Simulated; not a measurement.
# BaF6Cr, r2SCAN +U: a self-consistent calculation at fixed positions

Program: an electronic-structure code (development build), plane waves with its own PAW datasets. The cell matches entry 1525278 of the Crystallography Open Database, at 1.045 times its volume per atom.

## Input

Lengths are in Å, energies in eV and positions fractional. Keys for the starting density, mixing and convergence are left out.

```yaml
crystal:
  lattice:
    - [3.71784089, 2.14649503, 2.41395837]
    - [-3.71784089, 2.14649503, 2.41395837]
    - [0.0, -4.29299007, 2.41395837]
  atoms:
    - { symbol: Ba, position: [0.5, 0.5, 0.5] }
    - { symbol: F, position: [0.26, 0.897, 0.26] }
    - { symbol: F, position: [0.26, 0.26, 0.897] }
    - { symbol: F, position: [0.897, 0.26, 0.26] }
    - { symbol: F, position: [0.74, 0.103, 0.74] }
    - { symbol: F, position: [0.103, 0.74, 0.74] }
    - { symbol: F, position: [0.74, 0.74, 0.103] }
    - { symbol: Cr, position: [0.0, 0.0, 0.0] }
kpoints:
  mp_grid: { grid: [4, 4, 4], shift: [0.5, 0.5, 0.5] }
magnetization:
  spin_polarized: true
scf:
  occupations: { method: fermi_dirac, width: 0.039 }
hamiltonian:
  pseudopotentials: { kind: paw }
  xc: r2scan
  hubbard:
    projectors: all-electron-ortho-atomic
    sites: [{ species: Cr, l: d, u_eff: 6.44 }]
basis:
  ecutwfc: 500
```

## Result

- Free energy: -14210.4382 eV per cell, -1776.3048 eV per atom (its zero depends on the PAW datasets)
- Energy extrapolated to zero smearing: -14210.4382 eV per cell
- Valence electrons: 66
- k-points at the start of the run: 32 (the crystal's symmetry wasn't imposed)
- Spin: collinear
- Total spin moment of the cell: about 2.0 μB

Electrons near each atom are the smooth valence density's integral over a sphere (radii in Å: Ba 1.40, F 0.96, Cr 1.40). The spheres may overlap, only waves up to 11 Å⁻¹ are summed, and the values aren't ionic charges. The spin moments are the program's own, from other spheres that don't overlap.

| Atom | Electrons | Spin moment, μB |
|---|---|---|
| Ba 1 | 7.27 | 0.00 |
| F 2 | 6.74 | -0.03 |
| F 3 | 6.74 | -0.03 |
| F 4 | 6.75 | -0.01 |
| F 5 | 6.74 | -0.03 |
| F 6 | 6.75 | -0.01 |
| F 7 | 6.74 | -0.03 |
| Cr 8 | 14.69 | 1.78 |

Eigenvalues of the Hubbard occupation matrices (spin up; spin down):

- Cr 8 3d: 0.25 0.34 0.37 0.97 0.97; 0.10 0.10 0.13 0.27 0.27

Long-wave Fourier components of the smooth valence density, as its integral over the cell times exp(-iG·r), in electrons:

| h k l | d, Å | Re | Im |
|---|---|---|---|
| 0 1 0 | 4.812 | 13.8 | 0.00 |
| 1 0 0 | 4.812 | 13.8 | 0.00 |
| 0 0 1 | 4.812 | 13.8 | 0.00 |
| 1 -1 0 | 3.718 | 11.1 | 0.00 |
| 0 1 -1 | 3.718 | 11.1 | 0.00 |
| 1 0 -1 | 3.718 | 11.1 | 0.00 |
| 0 1 1 | 3.156 | 14.2 | 0.00 |
| 1 0 1 | 3.156 | 14.3 | 0.00 |
| 1 1 0 | 3.156 | 14.3 | 0.00 |
| 1 -1 1 | 2.942 | 15.1 | 0.00 |
| 1 -1 -1 | 2.942 | 15.1 | 0.00 |
| 1 1 -1 | 2.942 | 15.1 | 0.00 |
| 1 1 1 | 2.414 | -19.3 | 0.00 |
| 0 2 0 | 2.406 | -6.57 | 0.00 |

This state isn't known to be the ground state.
